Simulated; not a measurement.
# Mn2Cs2C6N6, PBE: a self-consistent calculation at fixed positions

Program: an electronic-structure code (development build), plane waves with its own PAW datasets. The cell matches entry 4314775 of the Crystallography Open Database, at 1.038 times its volume per atom.

## Input

Lengths are in Å, energies in eV and positions fractional. Keys for the starting density, mixing and convergence are left out.

```yaml
crystal:
  lattice:
    - [0.0, 5.370069, 5.370069]
    - [5.370069, 0.0, 5.370069]
    - [5.370069, 5.370069, 0.0]
  atoms:
    - { symbol: Mn, position: [0.0, 0.0, 0.0] }
    - { symbol: Mn, position: [0.5, 0.5, 0.5] }
    - { symbol: Cs, position: [0.25, 0.25, 0.25] }
    - { symbol: Cs, position: [0.75, 0.75, 0.75] }
    - { symbol: C, position: [0.68214, 0.31786, 0.31786] }
    - { symbol: C, position: [0.31786, 0.68214, 0.31786] }
    - { symbol: C, position: [0.31786, 0.68214, 0.68214] }
    - { symbol: C, position: [0.68214, 0.31786, 0.68214] }
    - { symbol: C, position: [0.31786, 0.31786, 0.68214] }
    - { symbol: C, position: [0.68214, 0.68214, 0.31786] }
    - { symbol: "N", position: [0.79359, 0.20641, 0.20641] }
    - { symbol: "N", position: [0.20641, 0.79359, 0.20641] }
    - { symbol: "N", position: [0.20641, 0.79359, 0.79359] }
    - { symbol: "N", position: [0.79359, 0.20641, 0.79359] }
    - { symbol: "N", position: [0.20641, 0.20641, 0.79359] }
    - { symbol: "N", position: [0.79359, 0.79359, 0.20641] }
kpoints:
  mp_grid: { grid: [3, 3, 3], shift: [0.0, 0.0, 0.0] }
magnetization:
  spin_polarized: false
scf:
  occupations: { method: fermi_dirac }
  lower_state_search: "off"
hamiltonian:
  pseudopotentials: { kind: paw }
  xc: pbe
basis:
  ecutwfc: 420
```

## Result

- Free energy: -22949.0735 eV per cell, -1434.3171 eV per atom (its zero depends on the PAW datasets)
- Energy extrapolated to zero smearing: -22948.8989 eV per cell
- Valence electrons: 102
- k-points at the start of the run: 4
- Spin: not polarised

Electrons near each atom are the smooth valence density's integral over a sphere (radii in Å: Mn 1.40, Cs 1.40, C 1.06, N 1.02). The spheres may overlap, only waves up to 11 Å⁻¹ are summed, and the values aren't ionic charges.

| Atom | Electrons |
|---|---|
| Mn 1 | 14.13 |
| Mn 2 | 15.89 |
| Cs 3 | 6.67 |
| Cs 4 | 6.67 |
| C 5 | 4.50 |
| C 6 | 4.50 |
| C 7 | 4.50 |
| C 8 | 4.50 |
| C 9 | 4.50 |
| C 10 | 4.50 |
| N 11 | 5.24 |
| N 12 | 5.24 |
| N 13 | 5.24 |
| N 14 | 5.24 |
| N 15 | 5.24 |
| N 16 | 5.24 |

Long-wave Fourier components of the smooth valence density, as its integral over the cell times exp(-iG·r), in electrons:

| h k l | d, Å | Re | Im |
|---|---|---|---|
| 0 0 1 | 6.201 | -1.36 | 0.00 |
| 0 1 0 | 6.201 | -1.36 | 0.00 |
| 1 0 0 | 6.201 | -1.36 | 0.00 |
| 1 1 1 | 6.201 | -1.36 | 0.00 |
| 0 1 1 | 5.370 | 33.4 | 0.00 |
| 1 0 1 | 5.370 | 33.4 | 0.00 |
| 1 1 0 | 5.370 | 33.4 | 0.00 |
| 0 1 -1 | 3.797 | 24.9 | 0.00 |
| 1 0 -1 | 3.797 | 24.9 | 0.00 |
| 1 1 2 | 3.797 | 24.9 | 0.00 |
| 1 2 1 | 3.797 | 24.9 | 0.00 |
| 1 -1 0 | 3.797 | 24.9 | 0.00 |
| 2 1 1 | 3.797 | 24.9 | 0.00 |
| 0 1 2 | 3.238 | -0.96 | 0.00 |

This state isn't known to be the ground state.
